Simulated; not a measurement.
# Ba4Fe2Ag5S4, r2SCAN: a self-consistent calculation at fixed positions

Program: an electronic-structure code (development build), plane waves with its own PAW datasets. The cell is a known structure type with other elements put in, then strained and with its atoms displaced. It was generated, and needn't be a real material.

## Input

Lengths are in Å, energies in eV and positions fractional. Keys for the starting density, mixing and convergence are left out.

```yaml
crystal:
  lattice:
    - [0.003509, 0.011493, 4.741826]
    - [6.257047, -6.263137, 2.360199]
    - [6.319007, 6.328606, -2.350781]
  atoms:
    - { symbol: Ba, position: [0.052991, 0.190981, 0.318134] }
    - { symbol: Ba, position: [0.259976, 0.692898, 0.192046] }
    - { symbol: Ba, position: [0.935462, 0.807004, 0.695378] }
    - { symbol: Ba, position: [0.751902, 0.302449, 0.805728] }
    - { symbol: Fe, position: [0.754001, 0.49502, 0.486684] }
    - { symbol: Fe, position: [0.259267, 0.488008, 0.501543] }
    - { symbol: Ag, position: [0.990222, 0.007812, 0.992733] }
    - { symbol: Ag, position: [0.308028, 0.064563, 0.682292] }
    - { symbol: Ag, position: [0.358267, 0.333257, 0.078149] }
    - { symbol: Ag, position: [0.6901, 0.92354, 0.335008] }
    - { symbol: Ag, position: [0.64923, 0.66486, 0.919278] }
    - { symbol: S, position: [0.409686, 0.688933, 0.513596] }
    - { symbol: S, position: [0.108684, 0.487682, 0.697719] }
    - { symbol: S, position: [0.581002, 0.310844, 0.480028] }
    - { symbol: S, position: [0.894368, 0.517944, 0.308977] }
kpoints:
  mp_grid: { grid: [4, 2, 2], shift: [0.5, 0.5, 0.5] }
magnetization:
  spin_polarized: false
scf:
  occupations: { method: fermi_dirac, width: 0.0281 }
  lower_state_search: "off"
hamiltonian:
  pseudopotentials: { kind: paw }
  xc: r2scan
basis:
  ecutwfc: 500
```

## Result

- Free energy: -74478.5022 eV per cell, -4965.2335 eV per atom (its zero depends on the PAW datasets)
- Energy extrapolated to zero smearing: -74478.4985 eV per cell
- Valence electrons: 191
- k-points at the start of the run: 8
- Spin: not polarised

Electrons near each atom are the smooth valence density's integral over a sphere (radii in Å: Ba 1.40, Fe 1.40, Ag 1.40, S 1.32). The spheres may overlap, only waves up to 11 Å⁻¹ are summed, and the values aren't ionic charges.

| Atom | Electrons |
|---|---|
| Ba 1 | 7.44 |
| Ba 2 | 7.43 |
| Ba 3 | 7.44 |
| Ba 4 | 7.43 |
| Fe 5 | 17.09 |
| Fe 6 | 17.12 |
| Ag 7 | 18.03 |
| Ag 8 | 18.03 |
| Ag 9 | 18.00 |
| Ag 10 | 18.02 |
| Ag 11 | 18.01 |
| S 12 | 5.65 |
| S 13 | 5.62 |
| S 14 | 5.95 |
| S 15 | 5.85 |

Long-wave Fourier components of the smooth valence density, as its integral over the cell times exp(-iG·r), in electrons:

| h k l | d, Å | Re | Im |
|---|---|---|---|
| 0 0 1 | 8.948 | -12.6 | 1.04 |
| 0 1 0 | 8.856 | -12.8 | -1.27 |
| 0 1 -1 | 6.301 | 21.4 | -3.33 |
| 0 1 1 | 6.288 | 19.3 | 2.87 |
| 0 0 2 | 4.474 | 26.4 | 6.84 |
| 1 0 0 | 4.445 | -5.46 | 1.49 |
| 1 1 0 | 4.439 | -8.48 | -0.46 |
| 1 0 -1 | 4.435 | -0.70 | -1.29 |
| 1 1 -1 | 4.431 | -5.06 | 0.03 |
| 0 2 0 | 4.428 | 31.5 | 2.00 |
| 0 1 -2 | 3.997 | -13.5 | -2.98 |
| 0 1 2 | 3.990 | -49.5 | -1.93 |
| 0 2 -1 | 3.972 | -49.1 | -7.30 |
| 0 2 1 | 3.965 | -9.64 | -4.16 |

This state isn't known to be the ground state.
